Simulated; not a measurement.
# Sb2NdAg2, PBEsol with spin-orbit coupling: a self-consistent calculation at fixed positions

Program: an electronic-structure code (development build), plane waves with its own PAW datasets. The cell is a known structure type with other elements put in, then strained and with its atoms displaced. It was generated, and needn't be a real material.

## Input

Lengths are in Å, energies in eV and positions fractional. Keys for the starting density, mixing and convergence are left out.

```yaml
crystal:
  lattice:
    - [0.000532, 4.658353, -0.108421]
    - [4.43562, 0.000532, 0.048115]
    - [2.162595, 2.454461, -5.197292]
  atoms:
    - { symbol: Sb, position: [0.408862, 0.332456, 0.269472] }
    - { symbol: Sb, position: [0.660031, 0.64045, 0.756446] }
    - { symbol: Nd, position: [0.985779, 0.97813, 0.01356], spin: 3, spin_axis: [0.35215, 0.39968, -0.84631] }
    - { symbol: Ag, position: [0.739097, 0.298919, 0.466346] }
    - { symbol: Ag, position: [0.251917, 0.719654, 0.511039] }
kpoints:
  mp_grid: { grid: [4, 5, 4], shift: [0.5, 0.5, 0.0] }
magnetization:
  noncollinear: true
  spin_orbit: true
scf:
  occupations: { method: fermi_dirac }
hamiltonian:
  pseudopotentials: { kind: paw_fr }
  xc: pbesol
basis:
  ecutwfc: 420
```

## Result

- Free energy: -35112.7440 eV per cell, -7022.5488 eV per atom (its zero depends on the PAW datasets)
- Energy extrapolated to zero smearing: -35112.6435 eV per cell
- Valence electrons: 82
- k-points at the start of the run: 80
- Spin: spinor wavefunctions
- Total spin moment of the cell: about (1.9, 0.7, -3.0) μB

Electrons near each atom are the smooth valence density's integral over a sphere (radii in Å: Sb 1.40, Nd 1.40, Ag 1.40). The spheres may overlap, only waves up to 11 Å⁻¹ are summed, and the values aren't ionic charges. The spin moments are the program's own, under a smooth weight round each atom that overlaps its neighbours', so an atom can show some of a neighbour's spin and they needn't add up to the total.

| Atom | Electrons | Spin moment (x, y, z), μB |
|---|---|---|
| Sb 1 | 13.64 | 0.00, 0.00, 0.00 |
| Sb 2 | 13.44 | 0.00, 0.00, 0.00 |
| Nd 3 | 11.59 | 1.64, 0.59, -2.62 |
| Ag 4 | 18.50 | 0.01, 0.00, -0.01 |
| Ag 5 | 18.47 | 0.00, 0.00, 0.00 |

Long-wave Fourier components of the smooth valence density, as its integral over the cell times exp(-iG·r), in electrons:

| h k l | d, Å | Re | Im |
|---|---|---|---|
| 0 0 1 | 5.162 | -22.8 | -3.11 |
| 1 0 1 | 4.321 | 0.16 | 5.13 |
| 1 0 0 | 4.170 | -7.44 | 4.17 |
| 0 1 0 | 4.107 | -10.9 | 0.63 |
| 0 1 1 | 4.043 | -5.38 | 0.44 |
| 1 1 1 | 3.212 | -1.16 | -3.99 |
| 1 -1 0 | 3.209 | -0.52 | -8.02 |
| 1 0 2 | 2.832 | 10.6 | -6.58 |
| 1 -1 1 | 2.786 | 23.9 | 4.02 |
| 1 1 2 | 2.748 | 30.8 | 2.49 |
| 0 1 -1 | 2.748 | 28.4 | 2.46 |
| 1 1 0 | 2.707 | 25.3 | 1.03 |
| 1 0 -1 | 2.706 | 15.2 | -0.48 |
| 0 1 2 | 2.691 | 16.6 | -0.92 |

This state isn't known to be the ground state. An open f shell has many self-consistent states, and a run often ends in a higher one.
